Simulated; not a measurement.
# BrPb3Ba2, HSE06: a self-consistent calculation at fixed positions

Program: an electronic-structure code (development build), plane waves with its own PAW datasets. The cell is a known structure type with other elements put in, at an estimated volume. It was generated, and needn't be a real material.

## Input

Lengths are in Å, energies in eV and positions fractional. Keys for the starting density, mixing and convergence are left out.

```yaml
crystal:
  lattice:
    - [2.58842, 4.483275, 0.0]
    - [-2.58842, 4.483275, 0.0]
    - [0.0, 0.0, 8.778707]
  atoms:
    - { symbol: Br, position: [0.0, 0.0, 0.5] }
    - { symbol: Pb, position: [0.3333, 0.3334, 0.1455] }
    - { symbol: Pb, position: [0.6667, 0.6666, 0.8545] }
    - { symbol: Pb, position: [0.0, 0.0, 0.0] }
    - { symbol: Ba, position: [0.3333, 0.3334, 0.80057] }
    - { symbol: Ba, position: [0.6667, 0.6666, 0.19943] }
kpoints:
  mp_grid: { grid: [3, 3, 1], shift: [0, 0, 0] }
magnetization:
  spin_polarized: false
scf:
  occupations: { method: fermi_dirac }
hamiltonian:
  pseudopotentials: { kind: paw }
  xc: hse06
basis:
  ecutwfc: 420
```

## Result

The hybrid ran on the mesh above. Its free energy and density were then corrected to a 4×4×2 mesh, by adding the change that a PBE run showed between the two meshes.

- Free energy: -50424.6409 eV per cell, -8404.1068 eV per atom (its zero depends on the PAW datasets)
- Valence electrons: 69
- k-points at the start of the run: 4
- Spin: not polarised

Electrons near each atom are the smooth valence density's integral over a sphere (radii in Å: Br 1.40, Pb 1.40, Ba 1.40). The spheres may overlap, only waves up to 11 Å⁻¹ are summed, and the values aren't ionic charges.

| Atom | Electrons |
|---|---|
| Br 1 | 6.03 |
| Pb 2 | 12.25 |
| Pb 3 | 12.25 |
| Pb 4 | 12.13 |
| Ba 5 | 7.54 |
| Ba 6 | 7.54 |

Long-wave Fourier components of the smooth valence density, as its integral over the cell times exp(-iG·r), in electrons:

| h k l | d, Å | Re | Im |
|---|---|---|---|
| 0 0 1 | 8.779 | 27.5 | 0.00 |
| 1 0 0 | 4.483 | -0.98 | 0.00 |
| 1 1 0 | 4.483 | -0.98 | 0.00 |
| 0 1 0 | 4.483 | -0.99 | 0.00 |
| 0 0 2 | 4.389 | 0.68 | 0.00 |
| 1 0 1 | 3.993 | -6.99 | 0.00 |
| 1 0 -1 | 3.993 | 2.38 | 0.00 |
| 1 1 1 | 3.993 | 2.38 | 0.00 |
| 1 1 -1 | 3.993 | -6.99 | 0.00 |
| 0 1 1 | 3.993 | -7.00 | 0.00 |
| 0 1 -1 | 3.993 | 2.37 | 0.00 |
| 1 0 2 | 3.136 | 6.61 | 0.00 |
| 1 0 -2 | 3.136 | 25.1 | 0.00 |
| 1 1 2 | 3.136 | 25.1 | 0.00 |

This state isn't known to be the ground state.
